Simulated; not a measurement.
# Si2Os2Ho, PBE: a self-consistent calculation at fixed positions

Program: an electronic-structure code (development build), plane waves with its own PAW datasets. The cell is strained, with displaced atoms. It was generated, and needn't be a real material.

## Input

Lengths are in Å, energies in eV and positions fractional. Keys for the starting density, mixing and convergence are left out.

```yaml
crystal:
  lattice:
    - [-0.049063, 4.24092, 0.051563]
    - [4.119805, -0.049063, 0.015195]
    - [2.017565, 2.035505, -4.874498]
  atoms:
    - { symbol: Si, position: [0.391897, 0.381375, 0.233687] }
    - { symbol: Si, position: [0.635474, 0.638023, 0.748108] }
    - { symbol: Os, position: [0.761237, 0.246606, 0.4974] }
    - { symbol: Os, position: [0.250796, 0.732251, 0.499893] }
    - { symbol: Ho, position: [0.993111, 0.019669, 0.986993] }
kpoints:
  mp_grid: { grid: [5, 5, 4], shift: [0.0, 0.0, 0.0] }
magnetization:
  spin_polarized: false
scf:
  occupations: { method: fermi_dirac }
  lower_state_search: "off"
hamiltonian:
  pseudopotentials: { kind: paw }
  xc: pbe
basis:
  ecutwfc: 420
```

## Result

- Free energy: -35360.6739 eV per cell, -7072.1348 eV per atom (its zero depends on the PAW datasets)
- Energy extrapolated to zero smearing: -35360.2969 eV per cell
- Valence electrons: 61
- k-points at the start of the run: 51
- Spin: not polarised

Electrons near each atom are the smooth valence density's integral over a sphere (radii in Å: Si 1.40, Os 1.40, Ho 1.40). The spheres may overlap, only waves up to 11 Å⁻¹ are summed, and the values aren't ionic charges.

| Atom | Electrons |
|---|---|
| Si 1 | 3.94 |
| Si 2 | 4.06 |
| Os 3 | 15.03 |
| Os 4 | 15.02 |
| Ho 5 | 18.94 |

Long-wave Fourier components of the smooth valence density, as its integral over the cell times exp(-iG·r), in electrons:

| h k l | d, Å | Re | Im |
|---|---|---|---|
| 0 0 1 | 4.907 | -8.18 | 1.22 |
| 1 0 0 | 3.927 | 13.8 | 0.91 |
| 1 0 1 | 3.857 | 12.3 | 2.06 |
| 0 1 0 | 3.808 | 12.0 | -1.85 |
| 0 1 1 | 3.787 | 13.7 | -0.59 |
| 1 -1 0 | 2.990 | -2.52 | 4.12 |
| 1 1 1 | 2.920 | -2.30 | -0.85 |
| 1 0 -1 | 2.621 | 12.5 | -0.57 |
| 0 1 -1 | 2.571 | 13.5 | -2.52 |
| 1 -1 -1 | 2.566 | 27.1 | -0.70 |
| 1 0 2 | 2.559 | 12.9 | 2.48 |
| 0 1 2 | 2.552 | 12.3 | 0.47 |
| 1 -1 1 | 2.540 | 26.4 | 1.49 |
| 1 1 0 | 2.534 | 26.7 | -0.51 |

This state isn't known to be the ground state.
